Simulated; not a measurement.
# O2, r2SCAN: a self-consistent calculation at fixed positions

Program: an electronic-structure code (development build), plane waves with its own PAW datasets. The system is an isolated atom, molecule or cluster in a periodic box.

## Input

Lengths are in Å, energies in eV and positions fractional. Keys for the starting density, mixing and convergence are left out.

```yaml
crystal:
  lattice:
    - [9.439115, 0.0, 0.0]
    - [0.0, 10.019654, 0.0]
    - [0.0, 0.0, 12.0161]
  atoms:
    - { symbol: O, position: [0.918513, 0.945986, 0.241324] }
    - { symbol: O, position: [0.002164, 0.896635, 0.339014] }
kpoints:
  mp_grid: { grid: [1, 1, 1], shift: [0.0, 0.0, 0.0] }
magnetization:
  spin_polarized: false
scf:
  occupations: { method: gaussian, width: 0.0129 }
  lower_state_search: "off"
hamiltonian:
  pseudopotentials: { kind: paw }
  xc: r2scan
basis:
  ecutwfc: 500
```

## Result

- Free energy: -1128.5378 eV per cell, -564.2689 eV per atom (its zero depends on the PAW datasets)
- Energy extrapolated to zero smearing: -1128.5305 eV per cell
- Valence electrons: 12
- k-points at the start of the run: 1
- Spin: not polarised

Electrons near each atom are the smooth valence density's integral over a sphere (radii in Å: O 0.95). The spheres may overlap, only waves up to 11 Å⁻¹ are summed, and the values aren't ionic charges.

| Atom | Electrons |
|---|---|
| O 1 | 5.28 |
| O 2 | 5.28 |

Long-wave Fourier components of the smooth valence density, as its integral over the cell times exp(-iG·r), in electrons:

| h k l | d, Å | Re | Im |
|---|---|---|---|
| 0 0 1 | 12.016 | -2.79 | -10.8 |
| 0 1 0 | 10.020 | 10.1 | 5.43 |
| 1 0 0 | 9.439 | 10.8 | 2.75 |
| 0 1 1 | 7.695 | 2.68 | -10.9 |
| 0 1 -1 | 7.695 | -6.89 | 7.44 |
| 1 0 1 | 7.423 | -0.03 | -9.51 |
| 1 0 -1 | 7.423 | -5.41 | 9.87 |
| 1 1 0 | 6.870 | 8.16 | 7.50 |
| 1 -1 0 | 6.870 | 9.89 | -2.48 |
| 0 0 2 | 6.008 | -7.82 | 4.32 |
| 1 1 1 | 5.964 | 4.71 | -8.80 |
| 1 1 -1 | 5.964 | -8.96 | 5.80 |
| 1 -1 1 | 5.964 | -3.90 | -7.19 |
| 1 -1 -1 | 5.964 | -0.08 | 10.8 |

This state isn't known to be the ground state.
